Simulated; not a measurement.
# Os2Sb4, a composed functional: a self-consistent calculation at fixed positions

Program: an electronic-structure code (development build), plane waves with its own PAW datasets. The cell is a slab in vacuum. It was generated, and needn't be a real material.

## Input

Lengths are in Å, energies in eV and positions fractional. Keys for the starting density, mixing and convergence are left out.

```yaml
crystal:
  lattice:
    - [5.954148, 0.0, 0.0]
    - [0.035119, -6.705325, 0.0]
    - [0.0, 0.0, 18.88643441]
  atoms:
    - { symbol: Os, position: [0.984897, 0.019158, 0.45005848] }
    - { symbol: Os, position: [0.525736, 0.461912, 0.53030462] }
    - { symbol: Sb, position: [0.206102, 0.703143, 0.4641212] }
    - { symbol: Sb, position: [0.844986, 0.339801, 0.46701419] }
    - { symbol: Sb, position: [0.63647, 0.900157, 0.54994152] }
    - { symbol: Sb, position: [0.285523, 0.14076, 0.5383876] }
kpoints:
  mp_grid: { grid: [3, 3, 1], shift: [0.0, 0.5, 0.0] }
magnetization:
  spin_polarized: false
scf:
  occupations: { method: fermi_dirac }
  lower_state_search: "off"
hamiltonian:
  pseudopotentials: { kind: paw }
  xc: { exchange: slater, correlation: none }
efield:
  axis: 3
  dipole_correction: true
basis:
  ecutwfc: 420
```

## Result

- Free energy: -46608.2566 eV per cell, -7768.0428 eV per atom (its zero depends on the PAW datasets)
- Energy extrapolated to zero smearing: -46608.1318 eV per cell
- Valence electrons: 92
- k-points at the start of the run: 5
- Spin: not polarised

Electrons near each atom are the smooth valence density's integral over a sphere (radii in Å: Os 1.40, Sb 1.40). The spheres may overlap, only waves up to 11 Å⁻¹ are summed, and the values aren't ionic charges.

| Atom | Electrons |
|---|---|
| Os 1 | 14.93 |
| Os 2 | 14.71 |
| Sb 3 | 13.07 |
| Sb 4 | 13.46 |
| Sb 5 | 13.01 |
| Sb 6 | 13.24 |

Long-wave Fourier components of the smooth valence density, as its integral over the cell times exp(-iG·r), in electrons:

| h k l | d, Å | Re | Im |
|---|---|---|---|
| 0 0 1 | 18.886 | -87.5 | -0.15 |
| 0 0 2 | 9.443 | 75.2 | 0.27 |
| 0 1 0 | 6.705 | 8.39 | -6.08 |
| 0 1 1 | 6.319 | -6.69 | 6.62 |
| 0 1 -1 | 6.319 | -7.98 | 5.39 |
| 0 0 3 | 6.295 | -57.8 | -0.35 |
| 1 0 0 | 5.954 | -0.44 | -0.97 |
| 1 0 1 | 5.679 | -0.02 | -10.9 |
| 1 0 -1 | 5.679 | 1.23 | 13.1 |
| 0 1 2 | 5.467 | 3.16 | -6.99 |
| 0 1 -2 | 5.467 | 5.78 | -4.58 |
| 1 0 2 | 5.037 | 0.00 | 20.8 |
| 1 0 -2 | 5.037 | -2.08 | -23.5 |
| 0 0 4 | 4.722 | 38.6 | 0.38 |

This state isn't known to be the ground state.
